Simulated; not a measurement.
# Mg6Sb4, a composed functional: a self-consistent calculation at fixed positions

Program: an electronic-structure code (development build), plane waves with its own PAW datasets. The cell is strained, with displaced atoms. It was generated, and needn't be a real material.

## Input

Lengths are in Å, energies in eV and positions fractional. Keys for the starting density, mixing and convergence are left out.

```yaml
crystal:
  lattice:
    - [6.633146, 3.803114, -0.023638]
    - [-2.247373, 3.86603, 0.001041]
    - [-0.019509, -0.009363, 7.014794]
  atoms:
    - { symbol: Mg, position: [0.162663, 0.464554, 0.627694] }
    - { symbol: Mg, position: [0.664886, 0.003587, 0.631443] }
    - { symbol: Mg, position: [0.332173, 0.987232, 0.351992] }
    - { symbol: Mg, position: [0.836571, 0.520317, 0.367079] }
    - { symbol: Sb, position: [0.183469, 0.486433, 0.236956] }
    - { symbol: Sb, position: [0.656444, 0.975259, 0.236085] }
    - { symbol: Sb, position: [0.343323, 0.996365, 0.764622] }
    - { symbol: Sb, position: [0.840501, 0.489696, 0.769835] }
    - { symbol: Mg, position: [0.00149, 0.000852, 0.994327] }
    - { symbol: Mg, position: [0.496361, 0.488466, 0.987219] }
kpoints:
  mp_grid: { grid: [3, 4, 3], shift: [0.5, 0.5, 0.0] }
magnetization:
  spin_polarized: false
scf:
  occupations: { method: fermi_dirac }
  lower_state_search: "off"
hamiltonian:
  pseudopotentials: { kind: paw }
  xc: { exchange: { rpbe: 0.62, rpw86: 0.38 }, correlation: lda }
basis:
  ecutwfc: 420
```

## Result

- Free energy: -37921.0253 eV per cell, -3792.1025 eV per atom (its zero depends on the PAW datasets)
- Energy extrapolated to zero smearing: -37921.0228 eV per cell
- Valence electrons: 120
- k-points at the start of the run: 18
- Spin: not polarised

Electrons near each atom are the smooth valence density's integral over a sphere (radii in Å: Mg 1.40, Sb 1.40). The spheres may overlap, only waves up to 11 Å⁻¹ are summed, and the values aren't ionic charges.

| Atom | Electrons |
|---|---|
| Mg 1 | 9.07 |
| Mg 2 | 9.08 |
| Mg 3 | 9.16 |
| Mg 4 | 9.02 |
| Sb 5 | 13.47 |
| Sb 6 | 13.45 |
| Sb 7 | 13.44 |
| Sb 8 | 13.43 |
| Mg 9 | 8.73 |
| Mg 10 | 8.78 |

Long-wave Fourier components of the smooth valence density, as its integral over the cell times exp(-iG·r), in electrons:

| h k l | d, Å | Re | Im |
|---|---|---|---|
| 1 0 0 | 7.646 | -1.93 | -1.35 |
| 0 0 1 | 7.015 | -0.78 | 0.17 |
| 1 0 -1 | 5.185 | 1.22 | -1.69 |
| 1 0 1 | 5.153 | -2.31 | 1.03 |
| 0 1 0 | 4.472 | 0.19 | -0.62 |
| 1 -1 0 | 3.870 | -19.4 | 2.49 |
| 1 1 0 | 3.850 | -25.5 | -1.34 |
| 2 0 0 | 3.823 | -19.5 | 1.82 |
| 0 1 1 | 3.772 | 4.14 | -0.74 |
| 0 1 -1 | 3.770 | -3.57 | 0.10 |
| 0 0 2 | 3.507 | -28.7 | 2.40 |
| 1 -1 -1 | 3.394 | 7.21 | 0.76 |
| 1 -1 1 | 3.384 | 36.4 | -3.78 |
| 1 1 -1 | 3.379 | 9.49 | -1.90 |

This state isn't known to be the ground state.
